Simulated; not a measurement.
# Pt4V4, PBE: a self-consistent calculation at fixed positions

Program: an electronic-structure code (development build), plane waves with its own PAW datasets. The cell matches entry 1538690 of the Crystallography Open Database, at 1.030 times its volume per atom.

## Input

Lengths are in Å, energies in eV and positions fractional. Keys for the starting density, mixing and convergence are left out.

```yaml
crystal:
  lattice:
    - [3.84796583, 3.84796583, 0.0]
    - [3.84796583, -3.84796583, 0.0]
    - [0.0, 0.0, 3.91866336]
  atoms:
    - { symbol: Pt, position: [0.0, 0.0, 0.0] }
    - { symbol: Pt, position: [0.5, 0.5, 0.0] }
    - { symbol: Pt, position: [0.0, 0.5, 0.0] }
    - { symbol: Pt, position: [0.5, 0.0, 0.0] }
    - { symbol: V, position: [0.25, 0.75, 0.5], spin: 2, spin_axis: [-0.43708, -0.84003, 0.32142] }
    - { symbol: V, position: [0.75, 0.25, 0.5], spin: 2, spin_axis: [0.3342, 0.9425, -0.00368] }
    - { symbol: V, position: [0.25, 0.25, 0.5], spin: 2, spin_axis: [0.56867, 0.78125, 0.25743] }
    - { symbol: V, position: [0.75, 0.75, 0.5], spin: 2, spin_axis: [-0.92731, -0.23019, -0.29513] }
kpoints:
  mp_grid: { grid: [4, 4, 5], shift: [0.0, 0.0, 0.0] }
magnetization:
  noncollinear: true
  spin_orbit: false
scf:
  occupations: { method: gaussian, width: 0.0186 }
hamiltonian:
  pseudopotentials: { kind: paw }
  xc: pbe
basis:
  ecutwfc: 420
```

## Result

- Free energy: -61746.2519 eV per cell, -7718.2815 eV per atom (its zero depends on the PAW datasets)
- Energy extrapolated to zero smearing: -61746.2516 eV per cell
- Valence electrons: 124
- k-points at the start of the run: 27
- Spin: spinor wavefunctions
- Total spin moment of the cell: about (0.0, 0.0, 0.0) μB

Electrons near each atom are the smooth valence density's integral over a sphere (radii in Å: Pt 1.40, V 1.40). The spheres may overlap, only waves up to 11 Å⁻¹ are summed, and the values aren't ionic charges. The spin moments are the program's own, under a smooth weight round each atom that overlaps its neighbours', so an atom can show some of a neighbour's spin and they needn't add up to the total.

| Atom | Electrons | Spin moment (x, y, z), μB |
|---|---|---|
| Pt 1 | 17.20 | 0.00, 0.00, 0.00 |
| Pt 2 | 17.20 | 0.00, 0.00, 0.00 |
| Pt 3 | 17.20 | 0.00, 0.00, 0.00 |
| Pt 4 | 17.20 | 0.00, 0.00, 0.00 |
| V 5 | 12.30 | 0.02, -0.02, 0.02 |
| V 6 | 12.30 | 0.02, -0.02, 0.02 |
| V 7 | 12.30 | -0.02, 0.02, -0.02 |
| V 8 | 12.30 | -0.02, 0.02, -0.02 |

Long-wave Fourier components of the smooth valence density, as its integral over the cell times exp(-iG·r), in electrons:

| h k l | d, Å | Re | Im |
|---|---|---|---|
| 0 0 1 | 3.919 | 13.5 | 0.00 |
| 0 2 0 | 2.721 | 8.53 | 0.00 |
| 2 0 0 | 2.721 | 8.53 | 0.00 |
| 0 2 1 | 2.235 | 55.8 | 0.00 |
| 0 2 -1 | 2.235 | 55.8 | 0.00 |
| 2 0 1 | 2.235 | 55.8 | 0.00 |
| 2 0 -1 | 2.235 | 55.8 | 0.00 |
| 0 0 2 | 1.959 | 46.6 | 0.00 |
| 2 2 0 | 1.924 | 45.1 | 0.00 |
| 2 -2 0 | 1.924 | 45.1 | 0.00 |
| 2 2 1 | 1.727 | 0.28 | 0.00 |
| 2 2 -1 | 1.727 | 0.28 | 0.00 |
| 2 -2 1 | 1.727 | 0.28 | 0.00 |
| 2 -2 -1 | 1.727 | 0.28 | 0.00 |

This state isn't known to be the ground state.
